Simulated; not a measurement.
# Br4Se4, PBE: a self-consistent calculation at fixed positions

Program: an electronic-structure code (development build), plane waves with its own PAW datasets. The cell is a known structure type with other elements put in, then strained and with its atoms displaced. It was generated, and needn't be a real material.

## Input

Lengths are in Å, energies in eV and positions fractional. Keys for the starting density, mixing and convergence are left out.

```yaml
crystal:
  lattice:
    - [-13.266254, -0.353292, -0.077705]
    - [-0.07378, -3.330688, 2.736709]
    - [0.103992, 3.314618, 2.715912]
  atoms:
    - { symbol: Br, position: [0.83936, 0.945565, 0.045234] }
    - { symbol: Br, position: [0.15964, 0.053281, 0.94532] }
    - { symbol: Br, position: [0.66072, 0.440041, 0.558959] }
    - { symbol: Br, position: [0.340164, 0.559073, 0.442418] }
    - { symbol: Se, position: [0.951871, 0.184889, 0.406127] }
    - { symbol: Se, position: [0.04452, 0.399871, 0.190841] }
    - { symbol: Se, position: [0.546734, 0.689409, 0.906785] }
    - { symbol: Se, position: [0.450369, 0.91542, 0.677342] }
kpoints:
  mp_grid: { grid: [2, 4, 4], shift: [0.0, 0.5, 0.0] }
magnetization:
  spin_polarized: false
scf:
  occupations: { method: fermi_dirac }
  lower_state_search: "off"
hamiltonian:
  pseudopotentials: { kind: paw }
  xc: pbe
basis:
  ecutwfc: 420
```

## Result

- Free energy: -33005.8565 eV per cell, -4125.7321 eV per atom (its zero depends on the PAW datasets)
- Energy extrapolated to zero smearing: -33005.8565 eV per cell
- Valence electrons: 92
- k-points at the start of the run: 16
- Spin: not polarised

Electrons near each atom are the smooth valence density's integral over a sphere (radii in Å: Br 1.40, Se 1.40). The spheres may overlap, only waves up to 11 Å⁻¹ are summed, and the values aren't ionic charges.

| Atom | Electrons |
|---|---|
| Br 1 | 6.17 |
| Br 2 | 6.15 |
| Br 3 | 6.13 |
| Br 4 | 6.19 |
| Se 5 | 15.69 |
| Se 6 | 15.67 |
| Se 7 | 15.68 |
| Se 8 | 15.72 |

Long-wave Fourier components of the smooth valence density, as its integral over the cell times exp(-iG·r), in electrons:

| h k l | d, Å | Re | Im |
|---|---|---|---|
| 1 0 0 | 13.251 | 0.12 | 0.11 |
| 2 0 0 | 6.626 | 38.1 | 0.95 |
| 3 0 0 | 4.417 | 0.71 | -0.03 |
| 0 1 0 | 4.227 | 1.11 | -0.89 |
| 0 0 1 | 4.200 | -0.80 | -0.19 |
| 1 1 0 | 4.056 | -2.17 | -35.8 |
| 1 0 -1 | 4.054 | -1.79 | 35.7 |
| 1 -1 0 | 3.998 | -2.65 | 34.8 |
| 1 0 1 | 3.955 | -1.99 | -34.5 |
| 2 0 -1 | 3.618 | -0.29 | -15.6 |
| 2 1 0 | 3.604 | 0.79 | 15.3 |
| 2 -1 0 | 3.524 | -0.15 | 16.8 |
| 2 0 1 | 3.481 | -0.91 | -16.9 |
| 0 1 -1 | 3.319 | 18.3 | -0.12 |

This state isn't known to be the ground state.
